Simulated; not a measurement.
# CrF6K2Na, r2SCAN: a self-consistent calculation at fixed positions

Program: an electronic-structure code (development build), plane waves with its own PAW datasets. The cell matches entry 1518171 of the Crystallography Open Database, at 1.004 times its volume per atom.

## Input

Lengths are in Å, energies in eV and positions fractional. Keys for the starting density, mixing and convergence are left out.

```yaml
crystal:
  lattice:
    - [0.0, 4.143171, 4.143171]
    - [4.143171, 0.0, 4.143171]
    - [4.143171, 4.143171, 0.0]
  atoms:
    - { symbol: Cr, position: [0.0, 0.0, 0.0] }
    - { symbol: F, position: [0.7707, 0.2293, 0.2293] }
    - { symbol: F, position: [0.2293, 0.7707, 0.2293] }
    - { symbol: F, position: [0.2293, 0.7707, 0.7707] }
    - { symbol: F, position: [0.7707, 0.2293, 0.7707] }
    - { symbol: F, position: [0.2293, 0.2293, 0.7707] }
    - { symbol: F, position: [0.7707, 0.7707, 0.2293] }
    - { symbol: K, position: [0.25, 0.25, 0.25] }
    - { symbol: K, position: [0.75, 0.75, 0.75] }
    - { symbol: Na, position: [0.5, 0.5, 0.5] }
kpoints:
  mp_grid: { grid: [4, 4, 4], shift: [0.0, 0.0, 0.0] }
magnetization:
  spin_polarized: false
scf:
  occupations: { method: fermi_dirac }
  lower_state_search: "off"
hamiltonian:
  pseudopotentials: { kind: paw }
  xc: r2scan
basis:
  ecutwfc: 500
```

## Result

- Free energy: -12826.1672 eV per cell, -1282.6167 eV per atom (its zero depends on the PAW datasets)
- Energy extrapolated to zero smearing: -12825.9630 eV per cell
- Valence electrons: 83
- k-points at the start of the run: 8
- Spin: not polarised

Electrons near each atom are the smooth valence density's integral over a sphere (radii in Å: Cr 1.40, F 0.96, K 1.40, Na 1.40). The spheres may overlap, only waves up to 11 Å⁻¹ are summed, and the values aren't ionic charges.

| Atom | Electrons |
|---|---|
| Cr 1 | 14.47 |
| F 2 | 6.76 |
| F 3 | 6.76 |
| F 4 | 6.76 |
| F 5 | 6.76 |
| F 6 | 6.76 |
| F 7 | 6.76 |
| K 8 | 7.81 |
| K 9 | 7.81 |
| Na 10 | 8.51 |

Long-wave Fourier components of the smooth valence density, as its integral over the cell times exp(-iG·r), in electrons:

| h k l | d, Å | Re | Im |
|---|---|---|---|
| 0 0 1 | 4.784 | 8.76 | 0.00 |
| 0 1 0 | 4.784 | 8.76 | 0.00 |
| 1 0 0 | 4.784 | 8.76 | 0.00 |
| 1 1 1 | 4.784 | 8.76 | 0.00 |
| 0 1 1 | 4.143 | 18.5 | 0.00 |
| 1 0 1 | 4.143 | 18.5 | 0.00 |
| 1 1 0 | 4.143 | 18.5 | 0.00 |
| 0 1 -1 | 2.930 | 15.4 | 0.00 |
| 1 0 -1 | 2.930 | 15.4 | 0.00 |
| 1 1 2 | 2.930 | 15.4 | 0.00 |
| 1 2 1 | 2.930 | 15.4 | 0.00 |
| 1 -1 0 | 2.930 | 15.4 | 0.00 |
| 2 1 1 | 2.930 | 15.4 | 0.00 |
| 0 1 2 | 2.498 | 0.78 | 0.00 |

This state isn't known to be the ground state.
